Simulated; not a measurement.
# I2SeH2Pd, a composed functional: a self-consistent calculation at fixed positions

Program: an electronic-structure code (development build), plane waves with its own PAW datasets. The cell is a crystal's, with a point defect. It was generated, and needn't be a real material.

## Input

Lengths are in Å, energies in eV and positions fractional. Keys for the starting density, mixing and convergence are left out.

```yaml
crystal:
  lattice:
    - [-4.199714, 0.159224, 2.657042]
    - [4.182185, -0.165376, 2.629945]
    - [-0.296464, 7.146479, 2.635065]
  atoms:
    - { symbol: I, position: [0.091935, 0.119314, 0.263779] }
    - { symbol: I, position: [0.381184, 0.387586, 0.731206] }
    - { symbol: Se, position: [0.966414, 0.998734, 0.010728] }
    - { symbol: H, position: [0.75799, 0.987042, 0.993457] }
    - { symbol: H, position: [0.987892, 0.795676, 0.977972] }
    - { symbol: Pd, position: [0.989036, 0.522576, 0.525757] }
kpoints:
  mp_grid: { grid: [3, 3, 2], shift: [0, 0, 0] }
magnetization:
  spin_polarized: false
scf:
  occupations: { method: gaussian, width: 0.0134 }
hamiltonian:
  pseudopotentials: { kind: paw }
  xc: { preset: r2scan0, exx: 0.313 }
basis:
  ecutwfc: 500
```

## Result

The hybrid ran on the mesh above. Its free energy and density were then corrected to a 4×4×3 mesh, by adding the change that an r2SCAN run showed between the two meshes.

- Free energy: -27536.5841 eV per cell, -4589.4307 eV per atom (its zero depends on the PAW datasets)
- Valence electrons: 70
- k-points at the start of the run: 10
- Spin: not polarised

Electrons near each atom are the smooth valence density's integral over a sphere (radii in Å: I 1.40, Se 1.40, H 0.66, Pd 1.40). The spheres may overlap, only waves up to 11 Å⁻¹ are summed, and the values aren't ionic charges.

| Atom | Electrons |
|---|---|
| I 1 | 15.19 |
| I 2 | 15.25 |
| Se 3 | 16.54 |
| H 4 | 1.41 |
| H 5 | 1.25 |
| Pd 6 | 17.16 |

Long-wave Fourier components of the smooth valence density, as its integral over the cell times exp(-iG·r), in electrons:

| h k l | d, Å | Re | Im |
|---|---|---|---|
| 0 0 1 | 7.133 | -3.32 | 1.97 |
| 1 0 1 | 4.326 | 1.00 | -14.5 |
| 0 1 0 | 4.307 | -1.08 | -14.1 |
| 1 0 0 | 4.228 | 28.8 | -11.1 |
| 0 1 1 | 4.200 | 27.3 | -21.4 |
| 1 -1 0 | 4.181 | 24.1 | 2.31 |
| 1 -1 1 | 3.738 | 25.4 | 2.41 |
| 0 0 2 | 3.567 | 3.10 | -6.39 |
| 1 -1 -1 | 3.489 | 20.2 | 7.57 |
| 1 0 2 | 3.329 | 22.4 | 15.2 |
| 0 1 -1 | 3.326 | 25.5 | 19.4 |
| 1 0 -1 | 3.199 | -1.90 | 18.7 |
| 0 1 2 | 3.182 | 0.61 | 21.8 |
| 1 -1 2 | 2.826 | -18.9 | -0.57 |

This state isn't known to be the ground state.
